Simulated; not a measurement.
# W2Se4, a composed functional: a self-consistent calculation at fixed positions

Program: an electronic-structure code (development build), plane waves with its own PAW datasets. The cell is a crystal's, with a point defect. It was generated, and needn't be a real material.

## Input

Lengths are in Å, energies in eV and positions fractional. Keys for the starting density, mixing and convergence are left out.

```yaml
crystal:
  lattice:
    - [1.623719, 2.93965, -0.004551]
    - [-1.638947, 2.948442, 0.019014]
    - [-0.092898, 0.032918, 13.000393]
  atoms:
    - { symbol: W, position: [0.34112, 0.297767, 0.235953], spin: 1.0 }
    - { symbol: Se, position: [0.665818, 0.746642, 0.760442] }
    - { symbol: W, position: [0.230588, 0.432876, 0.64071], spin: 1.0 }
    - { symbol: Se, position: [0.666997, 0.550686, 0.110884] }
    - { symbol: Se, position: [0.396053, 0.259907, 0.871913] }
    - { symbol: Se, position: [0.835782, 0.658022, 0.35801] }
kpoints:
  mp_grid: { grid: [4, 4, 1], shift: [0, 0, 0] }
magnetization:
  spin_polarized: true
scf:
  occupations: { method: fermi_dirac, width: 0.0775 }
hamiltonian:
  pseudopotentials: { kind: paw }
  xc:
    exchange: hjs_pbesol
    correlation: pbesol
    exx: { coeff: 0.19, omega: 0.297 }
basis:
  ecutwfc: 420
```

## Result

The hybrid ran on the mesh above. Its free energy and density were then corrected to a 6×6×2 mesh, by adding the change that a PBEsol run showed between the two meshes.

- Free energy: -42297.9047 eV per cell, -7049.6508 eV per atom (its zero depends on the PAW datasets)
- Valence electrons: 92
- k-points at the start of the run: 10
- Spin: collinear
- Total spin moment of the cell: about 1.3 μB

Electrons near each atom are the smooth valence density's integral over a sphere (radii in Å: W 1.40, Se 1.40). The spheres may overlap, only waves up to 11 Å⁻¹ are summed, and the values aren't ionic charges. The spin moments are the program's own, from other spheres that don't overlap.

| Atom | Electrons | Spin moment, μB |
|---|---|---|
| W 1 | 12.82 | 0.01 |
| Se 2 | 15.98 | 0.00 |
| W 3 | 12.38 | 0.60 |
| Se 4 | 15.27 | 0.00 |
| Se 5 | 15.40 | 0.08 |
| Se 6 | 15.46 | 0.01 |

Long-wave Fourier components of the smooth valence density, as its integral over the cell times exp(-iG·r), in electrons:

| h k l | d, Å | Re | Im |
|---|---|---|---|
| 0 0 1 | 12.999 | 6.66 | 1.64 |
| 0 0 2 | 6.500 | -29.5 | 2.41 |
| 0 0 3 | 4.333 | -0.78 | -6.87 |
| 0 0 4 | 3.250 | -21.4 | -6.52 |
| 1 1 0 | 2.944 | -31.9 | 3.81 |
| 1 1 1 | 2.874 | -1.56 | -9.78 |
| 1 1 -1 | 2.868 | 12.5 | -0.56 |
| 0 1 0 | 2.860 | -24.9 | 2.67 |
| 1 0 0 | 2.847 | -16.3 | 8.32 |
| 0 1 1 | 2.802 | 0.97 | -1.00 |
| 1 0 -1 | 2.787 | -22.0 | 8.80 |
| 0 1 -1 | 2.784 | -2.56 | -15.7 |
| 1 0 1 | 2.776 | -6.33 | -6.50 |
| 1 1 2 | 2.687 | 5.15 | -17.5 |

This state isn't known to be the ground state.
